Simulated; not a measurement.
# Pd3Lu, PBE: a self-consistent calculation at fixed positions

Program: an electronic-structure code (development build), plane waves with its own PAW datasets. The cell matches entry 1523778 of the Crystallography Open Database, at 0.980 times its volume per atom.

## Input

Lengths are in Å, energies in eV and positions fractional. Keys for the starting density, mixing and convergence are left out.

```yaml
crystal:
  lattice:
    - [4.008347, 0.0, 0.0]
    - [0.0, 4.008347, 0.0]
    - [0.0, 0.0, 4.008347]
  atoms:
    - { symbol: Pd, position: [0.0, 0.5, 0.5] }
    - { symbol: Pd, position: [0.5, 0.0, 0.5] }
    - { symbol: Pd, position: [0.5, 0.5, 0.0] }
    - { symbol: Lu, position: [0.0, 0.0, 0.0] }
kpoints:
  mp_grid: { grid: [5, 5, 5], shift: [0.5, 0.5, 0.5] }
magnetization:
  spin_polarized: false
scf:
  occupations: { method: fermi_dirac }
  lower_state_search: "off"
hamiltonian:
  pseudopotentials: { kind: paw }
  xc: pbe
basis:
  ecutwfc: 420
```

## Result

- Free energy: -35654.3670 eV per cell, -8913.5918 eV per atom (its zero depends on the PAW datasets)
- Energy extrapolated to zero smearing: -35654.3265 eV per cell
- Valence electrons: 79
- k-points at the start of the run: 10
- Spin: not polarised

Electrons near each atom are the smooth valence density's integral over a sphere (radii in Å: Pd 1.40, Lu 1.40). The spheres may overlap, only waves up to 11 Å⁻¹ are summed, and the values aren't ionic charges.

| Atom | Electrons |
|---|---|
| Pd 1 | 17.44 |
| Pd 2 | 17.44 |
| Pd 3 | 17.44 |
| Lu 4 | 23.13 |

Long-wave Fourier components of the smooth valence density, as its integral over the cell times exp(-iG·r), in electrons:

| h k l | d, Å | Re | Im |
|---|---|---|---|
| 0 0 1 | 4.008 | 5.80 | 0.00 |
| 0 1 0 | 4.008 | 5.80 | 0.00 |
| 1 0 0 | 4.008 | 5.80 | 0.00 |
| 0 1 1 | 2.834 | 5.49 | 0.00 |
| 0 1 -1 | 2.834 | 5.49 | 0.00 |
| 1 0 1 | 2.834 | 5.49 | 0.00 |
| 1 0 -1 | 2.834 | 5.49 | 0.00 |
| 1 1 0 | 2.834 | 5.49 | 0.00 |
| 1 -1 0 | 2.834 | 5.49 | 0.00 |
| 1 1 1 | 2.314 | 41.3 | 0.00 |
| 1 1 -1 | 2.314 | 41.3 | 0.00 |
| 1 -1 1 | 2.314 | 41.3 | 0.00 |
| 1 -1 -1 | 2.314 | 41.3 | 0.00 |
| 0 0 2 | 2.004 | 34.8 | 0.00 |

This state isn't known to be the ground state.
